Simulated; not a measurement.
# Na4Mg2Pb2, a composed functional: a self-consistent calculation at fixed positions

Program: an electronic-structure code (development build), plane waves with its own PAW datasets. The cell is disordered. It was generated, and needn't be a real material.

## Input

Lengths are in Å, energies in eV and positions fractional. Keys for the starting density, mixing and convergence are left out.

```yaml
crystal:
  lattice:
    - [6.556999, -0.985584, -0.230263]
    - [-0.558964, 6.074922, 0.827988]
    - [-0.571645, 1.884271, 6.942719]
  atoms:
    - { symbol: Na, position: [0.145819, 0.952711, 0.446864] }
    - { symbol: Na, position: [0.723196, 0.193461, 0.266419] }
    - { symbol: Na, position: [0.902539, 0.173699, 0.729448] }
    - { symbol: Na, position: [0.292887, 0.556382, 0.312731] }
    - { symbol: Mg, position: [0.42743, 0.96218, 0.842798] }
    - { symbol: Mg, position: [0.758086, 0.752718, 0.160095] }
    - { symbol: Pb, position: [0.305211, 0.303265, 0.000692] }
    - { symbol: Pb, position: [0.972061, 0.616043, 0.887439] }
kpoints:
  mp_grid: { grid: [3, 3, 3], shift: [0.0, 0.0, 0.0] }
magnetization:
  spin_polarized: false
scf:
  occupations: { method: fermi_dirac, width: 0.0144 }
  lower_state_search: "off"
hamiltonian:
  pseudopotentials: { kind: paw }
  xc: { exchange: rpw86, correlation: pbe }
basis:
  ecutwfc: 420
```

## Result

- Free energy: -33828.5294 eV per cell, -4228.5662 eV per atom (its zero depends on the PAW datasets)
- Energy extrapolated to zero smearing: -33828.5272 eV per cell
- Valence electrons: 84
- k-points at the start of the run: 14
- Spin: not polarised

Electrons near each atom are the smooth valence density's integral over a sphere (radii in Å: Na 1.40, Mg 1.40, Pb 1.40). The spheres may overlap, only waves up to 11 Å⁻¹ are summed, and the values aren't ionic charges.

| Atom | Electrons |
|---|---|
| Na 1 | 8.29 |
| Na 2 | 8.28 |
| Na 3 | 8.28 |
| Na 4 | 8.24 |
| Mg 5 | 8.79 |
| Mg 6 | 8.82 |
| Pb 7 | 12.02 |
| Pb 8 | 12.04 |

Long-wave Fourier components of the smooth valence density, as its integral over the cell times exp(-iG·r), in electrons:

| h k l | d, Å | Re | Im |
|---|---|---|---|
| 0 0 1 | 6.619 | 18.4 | -2.56 |
| 1 0 0 | 6.427 | 8.20 | -5.69 |
| 0 1 0 | 5.544 | 2.99 | -1.82 |
| 0 1 1 | 5.343 | -6.86 | 5.93 |
| 1 0 -1 | 4.761 | -7.09 | -6.99 |
| 1 -1 -1 | 4.709 | -1.11 | 7.12 |
| 1 -1 0 | 4.687 | -2.20 | -1.14 |
| 1 0 1 | 4.474 | -0.75 | 9.10 |
| 1 1 0 | 3.836 | -6.18 | 8.24 |
| 1 1 1 | 3.691 | -16.4 | -0.38 |
| 0 1 -1 | 3.635 | -12.0 | -6.74 |
| 0 1 2 | 3.468 | -6.03 | 0.79 |
| 1 -1 -2 | 3.328 | 8.69 | 0.25 |
| 0 0 2 | 3.310 | -9.53 | 16.8 |

This state isn't known to be the ground state.
